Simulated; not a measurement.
# In4Au2Ca, a composed functional: a self-consistent calculation at fixed positions

Program: an electronic-structure code (development build), plane waves with its own PAW datasets. The cell is a crystal's, with a point defect. It was generated, and needn't be a real material.

## Input

Lengths are in Å, energies in eV and positions fractional. Keys for the starting density, mixing and convergence are left out.

```yaml
crystal:
  lattice:
    - [4.575487, 0.020968, -0.043656]
    - [2.263051, -5.400664, -0.039189]
    - [0.072674, -0.024542, -7.636032]
  atoms:
    - { symbol: In, position: [0.362885, 0.230099, 0.962197] }
    - { symbol: In, position: [0.620291, 0.767479, 0.457391] }
    - { symbol: In, position: [0.653159, 0.752215, 0.04823] }
    - { symbol: In, position: [0.408216, 0.262988, 0.556396] }
    - { symbol: Au, position: [0.801086, 0.401956, 0.702535] }
    - { symbol: Au, position: [0.239761, 0.547628, 0.223438] }
    - { symbol: Ca, position: [0.890364, 0.133638, 0.239605] }
kpoints:
  mp_grid: { grid: [3, 2, 2], shift: [0, 0, 0] }
magnetization:
  spin_polarized: false
scf:
  occupations: { method: fermi_dirac, width: 0.0107 }
hamiltonian:
  pseudopotentials: { kind: paw }
  xc:
    exchange: pbe
    correlation: pbe
    exx: { coeff: 0.26, omega: 0.16 }
basis:
  ecutwfc: 420
```

## Result

The hybrid ran on the mesh above. Its free energy and density were then corrected to a 4×4×3 mesh, by adding the change that a PBE run showed between the two meshes.

- Free energy: -50531.0361 eV per cell, -7218.7194 eV per atom (its zero depends on the PAW datasets)
- Valence electrons: 100
- k-points at the start of the run: 8
- Spin: not polarised

Electrons near each atom are the smooth valence density's integral over a sphere (radii in Å: In 1.40, Au 1.40, Ca 1.40). The spheres may overlap, only waves up to 11 Å⁻¹ are summed, and the values aren't ionic charges.

| Atom | Electrons |
|---|---|
| In 1 | 11.51 |
| In 2 | 11.41 |
| In 3 | 11.44 |
| In 4 | 11.56 |
| Au 5 | 17.89 |
| Au 6 | 17.92 |
| Ca 7 | 8.41 |

Long-wave Fourier components of the smooth valence density, as its integral over the cell times exp(-iG·r), in electrons:

| h k l | d, Å | Re | Im |
|---|---|---|---|
| 0 0 1 | 7.635 | -1.37 | -9.05 |
| 0 1 0 | 5.411 | -21.7 | -10.4 |
| 0 1 1 | 4.428 | 21.1 | 0.01 |
| 0 1 -1 | 4.401 | -15.9 | 5.27 |
| 1 0 0 | 4.228 | -15.7 | 5.65 |
| 1 1 0 | 4.200 | -13.0 | 1.42 |
| 0 0 2 | 3.817 | -1.35 | -15.6 |
| 1 0 1 | 3.722 | -12.9 | -9.19 |
| 1 1 1 | 3.711 | 14.0 | -0.61 |
| 1 0 -1 | 3.675 | 16.6 | -4.43 |
| 1 1 -1 | 3.649 | -21.7 | 9.06 |
| 0 1 2 | 3.129 | 12.2 | 17.0 |
| 0 1 -2 | 3.110 | 20.9 | -3.28 |
| 1 0 2 | 2.855 | -20.8 | -1.60 |

This state isn't known to be the ground state.
